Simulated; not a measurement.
# Si2Yb, r2SCAN: a self-consistent calculation at fixed positions

Program: an electronic-structure code (development build), plane waves with its own PAW datasets. The cell is a known structure type with other elements put in, at an estimated volume. It was generated, and needn't be a real material.

## Input

Lengths are in Å, energies in eV and positions fractional. Keys for the starting density, mixing and convergence are left out.

```yaml
crystal:
  lattice:
    - [1.896961, 3.285632, 0.0]
    - [-1.896961, 3.285632, 0.0]
    - [0.0, 0.0, 4.017655]
  atoms:
    - { symbol: Si, position: [0.3333, 0.3334, 0.5] }
    - { symbol: Si, position: [0.6666, 0.6667, 0.5] }
    - { symbol: Yb, position: [0.0, 0.0, 0.0] }
kpoints:
  mp_grid: { grid: [6, 6, 5], shift: [0.0, 0.0, 0.0] }
magnetization:
  spin_polarized: false
scf:
  occupations: { method: fermi_dirac }
  lower_state_search: "off"
hamiltonian:
  pseudopotentials: { kind: paw }
  xc: r2scan
basis:
  ecutwfc: 500
```

## Result

- Free energy: -15085.2572 eV per cell, -5028.4191 eV per atom (its zero depends on the PAW datasets)
- Energy extrapolated to zero smearing: -15085.2294 eV per cell
- Valence electrons: 32
- k-points at the start of the run: 39
- Spin: not polarised

Electrons near each atom are the smooth valence density's integral over a sphere (radii in Å: Si 1.40, Yb 1.40). The spheres may overlap, only waves up to 11 Å⁻¹ are summed, and the values aren't ionic charges.

| Atom | Electrons |
|---|---|
| Si 1 | 4.04 |
| Si 2 | 4.04 |
| Yb 3 | 22.23 |

Long-wave Fourier components of the smooth valence density, as its integral over the cell times exp(-iG·r), in electrons:

| h k l | d, Å | Re | Im |
|---|---|---|---|
| 0 0 1 | 4.018 | 15.0 | 0.00 |
| 0 1 0 | 3.286 | 15.9 | 0.00 |
| 1 0 0 | 3.286 | 15.9 | 0.00 |
| 1 1 0 | 3.286 | 15.9 | 0.00 |
| 0 1 1 | 2.543 | 15.3 | 0.00 |
| 0 1 -1 | 2.543 | 15.3 | 0.00 |
| 1 0 1 | 2.543 | 15.3 | 0.00 |
| 1 0 -1 | 2.543 | 15.3 | 0.00 |
| 1 1 1 | 2.543 | 15.3 | 0.00 |
| 1 1 -1 | 2.543 | 15.3 | 0.00 |
| 0 0 2 | 2.009 | 12.0 | 0.00 |
| 1 -1 0 | 1.897 | 11.0 | 0.00 |
| 1 2 0 | 1.897 | 11.0 | 0.00 |
| 2 1 0 | 1.897 | 11.0 | 0.00 |

This state isn't known to be the ground state.
